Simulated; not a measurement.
# Si2Os2C, r2SCAN: a self-consistent calculation at fixed positions

Program: an electronic-structure code (development build), plane waves with its own PAW datasets. The cell is a known structure type with other elements put in, then strained and with its atoms displaced. It was generated, and needn't be a real material.

## Input

Lengths are in Å, energies in eV and positions fractional. Keys for the starting density, mixing and convergence are left out.

```yaml
crystal:
  lattice:
    - [-0.039275, 3.716814, 0.012748]
    - [3.695443, -0.039275, -0.038849]
    - [1.873609, 1.823831, -4.717325]
  atoms:
    - { symbol: Si, position: [0.381546, 0.423033, 0.230493] }
    - { symbol: Si, position: [0.66276, 0.624458, 0.712802] }
    - { symbol: Os, position: [0.706245, 0.278431, 0.499293] }
    - { symbol: Os, position: [0.24164, 0.740065, 0.487387] }
    - { symbol: C, position: [0.007059, 0.034773, 0.972161] }
kpoints:
  mp_grid: { grid: [5, 5, 4], shift: [0.0, 0.0, 0.5] }
magnetization:
  spin_polarized: false
scf:
  occupations: { method: methfessel_paxton, width: 0.0731 }
  lower_state_search: "off"
hamiltonian:
  pseudopotentials: { kind: paw }
  xc: r2scan
basis:
  ecutwfc: 500
```

## Result

- Free energy: -24313.2250 eV per cell, -4862.6450 eV per atom (its zero depends on the PAW datasets)
- Energy extrapolated to zero smearing: -24313.2250 eV per cell
- Valence electrons: 44
- k-points at the start of the run: 50
- Spin: not polarised

Electrons near each atom are the smooth valence density's integral over a sphere (radii in Å: Si 1.40, Os 1.40, C 1.06). The spheres may overlap, only waves up to 11 Å⁻¹ are summed, and the values aren't ionic charges.

| Atom | Electrons |
|---|---|
| Si 1 | 5.00 |
| Si 2 | 5.82 |
| Os 3 | 16.06 |
| Os 4 | 16.07 |
| C 5 | 3.04 |

Long-wave Fourier components of the smooth valence density, as its integral over the cell times exp(-iG·r), in electrons:

| h k l | d, Å | Re | Im |
|---|---|---|---|
| 0 0 1 | 4.704 | -22.4 | -0.56 |
| 1 0 0 | 3.464 | -1.72 | -0.17 |
| 0 1 1 | 3.462 | 4.19 | -0.25 |
| 1 0 1 | 3.449 | 1.73 | 0.53 |
| 0 1 0 | 3.415 | -2.51 | 0.01 |
| 1 -1 0 | 2.648 | -11.9 | -3.16 |
| 1 1 1 | 2.593 | -12.3 | -2.65 |
| 0 1 2 | 2.415 | -0.26 | 0.31 |
| 1 0 -1 | 2.404 | 4.49 | -0.37 |
| 1 0 2 | 2.389 | 1.85 | 0.47 |
| 0 1 -1 | 2.367 | 3.33 | -0.91 |
| 0 0 2 | 2.352 | 14.2 | 1.35 |
| 1 -1 -1 | 2.326 | 13.7 | 2.39 |
| 1 -1 1 | 2.289 | 13.7 | 3.85 |

This state isn't known to be the ground state.
